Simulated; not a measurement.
# Mn2Ge2O6, r2SCAN: a self-consistent calculation at fixed positions

Program: an electronic-structure code (development build), plane waves with its own PAW datasets. The cell is strained, with displaced atoms. It was generated, and needn't be a real material.

## Input

Lengths are in Å, energies in eV and positions fractional. Keys for the starting density, mixing and convergence are left out.

```yaml
crystal:
  lattice:
    - [4.874002, -0.021529, -0.008442]
    - [-2.455646, 4.286472, 0.042772]
    - [-2.451253, 1.478383, 4.684822]
  atoms:
    - { symbol: Mn, position: [0.350502, 0.652387, 0.083373] }
    - { symbol: Mn, position: [0.64977, 0.412604, 0.899372] }
    - { symbol: Ge, position: [0.158972, 0.854028, 0.479745] }
    - { symbol: Ge, position: [0.866334, 0.109861, 0.543066] }
    - { symbol: O, position: [0.55388, 0.790804, 0.698048] }
    - { symbol: O, position: [0.216446, 0.035473, 0.72539] }
    - { symbol: O, position: [0.971998, 0.417477, 0.743722] }
    - { symbol: O, position: [0.443907, 0.194265, 0.28131] }
    - { symbol: O, position: [0.807142, 0.930088, 0.280814] }
    - { symbol: O, position: [0.035788, 0.531366, 0.299055] }
kpoints:
  mp_grid: { grid: [5, 5, 4], shift: [0.5, 0.0, 0.0] }
magnetization:
  spin_polarized: false
scf:
  occupations: { method: fermi_dirac, width: 0.042 }
  lower_state_search: "off"
hamiltonian:
  pseudopotentials: { kind: paw }
  xc: r2scan
total_charge: -1
basis:
  ecutwfc: 500
```

## Result

- Free energy: -19805.9925 eV per cell, -1980.5992 eV per atom (its zero depends on the PAW datasets)
- Energy extrapolated to zero smearing: -19805.9579 eV per cell
- Valence electrons: 95
- k-points at the start of the run: 51
- Spin: not polarised

Electrons near each atom are the smooth valence density's integral over a sphere (radii in Å: Mn 1.40, Ge 1.40, O 0.95). The spheres may overlap, only waves up to 11 Å⁻¹ are summed, and the values aren't ionic charges.

| Atom | Electrons |
|---|---|
| Mn 1 | 14.66 |
| Mn 2 | 14.83 |
| Ge 3 | 15.51 |
| Ge 4 | 15.40 |
| O 5 | 6.00 |
| O 6 | 6.02 |
| O 7 | 5.80 |
| O 8 | 5.85 |
| O 9 | 5.97 |
| O 10 | 5.85 |

Long-wave Fourier components of the smooth valence density, as its integral over the cell times exp(-iG·r), in electrons:

| h k l | d, Å | Re | Im |
|---|---|---|---|
| 0 0 1 | 4.667 | -7.78 | 2.79 |
| 1 -1 -1 | 4.080 | -3.96 | -2.88 |
| 0 1 0 | 4.068 | 0.95 | 4.91 |
| 1 0 0 | 4.046 | 2.27 | -1.57 |
| 0 1 1 | 3.678 | -20.0 | -0.56 |
| 1 -1 0 | 3.614 | -9.44 | 0.76 |
| 1 0 -1 | 3.604 | -14.1 | 0.29 |
| 1 -1 -2 | 2.718 | -27.5 | 0.36 |
| 1 0 1 | 2.702 | -27.9 | 0.74 |
| 0 1 -1 | 2.685 | -31.4 | 1.15 |
| 1 -2 -1 | 2.470 | 22.0 | 5.31 |
| 1 1 0 | 2.451 | 22.8 | -4.27 |
| 2 -1 -1 | 2.437 | 23.6 | 1.25 |
| 0 1 2 | 2.362 | 11.6 | -1.66 |

This state isn't known to be the ground state.
